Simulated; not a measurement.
# TeO2La2, PBE with spin-orbit coupling: a self-consistent calculation at fixed positions

Program: an electronic-structure code (development build), plane waves with its own PAW datasets. The cell matches entry 1522145 of the Crystallography Open Database, at 1.010 times its volume per atom.

## Input

Lengths are in Å, energies in eV and positions fractional. Keys for the starting density, mixing and convergence are left out.

```yaml
crystal:
  lattice:
    - [0.0, 4.136679, 0.0]
    - [4.136679, 0.0, 0.0]
    - [2.068339, 2.068339, -6.569565]
  atoms:
    - { symbol: Te, position: [0.0, 0.0, 0.0] }
    - { symbol: O, position: [0.25, 0.75, 0.5] }
    - { symbol: O, position: [0.75, 0.25, 0.5] }
    - { symbol: La, position: [0.34175, 0.34175, 0.3165] }
    - { symbol: La, position: [0.65825, 0.65825, 0.6835] }
kpoints:
  mp_grid: { grid: [5, 5, 3], shift: [0.5, 0.5, 0.5] }
magnetization:
  noncollinear: true
  spin_orbit: true
scf:
  occupations: { method: fermi_dirac }
hamiltonian:
  pseudopotentials: { kind: paw_fr }
  xc: pbe
basis:
  ecutwfc: 420
```

## Result

- Free energy: -20638.4313 eV per cell, -4127.6863 eV per atom (its zero depends on the PAW datasets)
- Energy extrapolated to zero smearing: -20638.4313 eV per cell
- Valence electrons: 50
- k-points at the start of the run: 24
- Spin: spinor wavefunctions, with every site's spin moment under 0.01 μB

Electrons near each atom are the smooth valence density's integral over a sphere (radii in Å: Te 1.40, O 0.95, La 1.40). The spheres may overlap, only waves up to 11 Å⁻¹ are summed, and the values aren't ionic charges.

| Atom | Electrons |
|---|---|
| Te 1 | 14.19 |
| O 2 | 5.69 |
| O 3 | 5.69 |
| La 4 | 8.24 |
| La 5 | 8.24 |

Long-wave Fourier components of the smooth valence density, as its integral over the cell times exp(-iG·r), in electrons:

| h k l | d, Å | Re | Im |
|---|---|---|---|
| 0 0 1 | 6.570 | -4.28 | 0.00 |
| 1 0 0 | 3.946 | 5.25 | 0.00 |
| 0 1 0 | 3.946 | 5.25 | 0.00 |
| 0 1 1 | 3.946 | 5.25 | 0.00 |
| 1 0 1 | 3.946 | 5.25 | 0.00 |
| 0 0 2 | 3.285 | 13.6 | 0.00 |
| 0 1 2 | 3.007 | 17.5 | 0.00 |
| 0 1 -1 | 3.007 | 17.5 | 0.00 |
| 1 0 2 | 3.007 | 17.5 | 0.00 |
| 1 0 -1 | 3.007 | 17.5 | 0.00 |
| 1 -1 0 | 2.925 | 7.90 | 0.00 |
| 1 1 1 | 2.925 | 7.90 | 0.00 |
| 1 1 0 | 2.672 | 14.1 | 0.00 |
| 1 1 2 | 2.672 | 14.1 | 0.00 |

This state isn't known to be the ground state.
